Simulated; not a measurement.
# Mo2F4, a composed functional: a self-consistent calculation at fixed positions

Program: an electronic-structure code (development build), plane waves with its own PAW datasets. The cell is a known structure type with other elements put in, at an estimated volume. It was generated, and needn't be a real material.

## Input

Lengths are in Å, energies in eV and positions fractional. Keys for the starting density, mixing and convergence are left out.

```yaml
crystal:
  lattice:
    - [4.89243586, 0.0, 0.0]
    - [0.0, 4.89243586, 0.0]
    - [0.0, 0.0, 3.24457839]
  atoms:
    - { symbol: Mo, position: [0.0, 0.0, 0.0] }
    - { symbol: Mo, position: [0.5, 0.5, 0.5] }
    - { symbol: F, position: [0.30356, 0.30356, 0.0] }
    - { symbol: F, position: [0.19644, 0.80356, 0.5] }
    - { symbol: F, position: [0.69644, 0.69644, 0.0] }
    - { symbol: F, position: [0.80356, 0.19644, 0.5] }
kpoints:
  mp_grid: { grid: [4, 4, 6], shift: [0.5, 0.5, 0.0] }
magnetization:
  spin_polarized: false
scf:
  occupations: { method: fermi_dirac, width: 0.0139 }
  lower_state_search: "off"
hamiltonian:
  pseudopotentials: { kind: paw }
  xc: { exchange: { pbe: 0.46, rpbe: 0.54 }, correlation: lda }
basis:
  ecutwfc: 420
```

## Result

- Free energy: -13283.9048 eV per cell, -2213.9841 eV per atom (its zero depends on the PAW datasets)
- Energy extrapolated to zero smearing: -13283.9002 eV per cell
- Valence electrons: 56
- k-points at the start of the run: 12
- Spin: not polarised

Electrons near each atom are the smooth valence density's integral over a sphere (radii in Å: Mo 1.40, F 0.96). The spheres may overlap, only waves up to 11 Å⁻¹ are summed, and the values aren't ionic charges.

| Atom | Electrons |
|---|---|
| Mo 1 | 12.77 |
| Mo 2 | 12.77 |
| F 3 | 6.80 |
| F 4 | 6.80 |
| F 5 | 6.80 |
| F 6 | 6.80 |

Long-wave Fourier components of the smooth valence density, as its integral over the cell times exp(-iG·r), in electrons:

| h k l | d, Å | Re | Im |
|---|---|---|---|
| 1 1 0 | 3.459 | 20.1 | 0.00 |
| 1 -1 0 | 3.459 | 20.1 | 0.00 |
| 0 1 1 | 2.704 | 7.20 | 0.00 |
| 0 1 -1 | 2.704 | 7.20 | 0.00 |
| 1 0 1 | 2.704 | 7.20 | 0.00 |
| 1 0 -1 | 2.704 | 7.20 | 0.00 |
| 0 2 0 | 2.446 | -2.64 | 0.00 |
| 2 0 0 | 2.446 | -2.64 | 0.00 |
| 1 1 1 | 2.367 | -16.6 | 0.00 |
| 1 1 -1 | 2.367 | -16.6 | 0.00 |
| 1 -1 1 | 2.367 | 16.6 | 0.00 |
| 1 -1 -1 | 2.367 | 16.6 | 0.00 |
| 1 2 0 | 2.188 | 10.3 | 0.00 |
| 1 -2 0 | 2.188 | -10.3 | 0.00 |

This state isn't known to be the ground state.
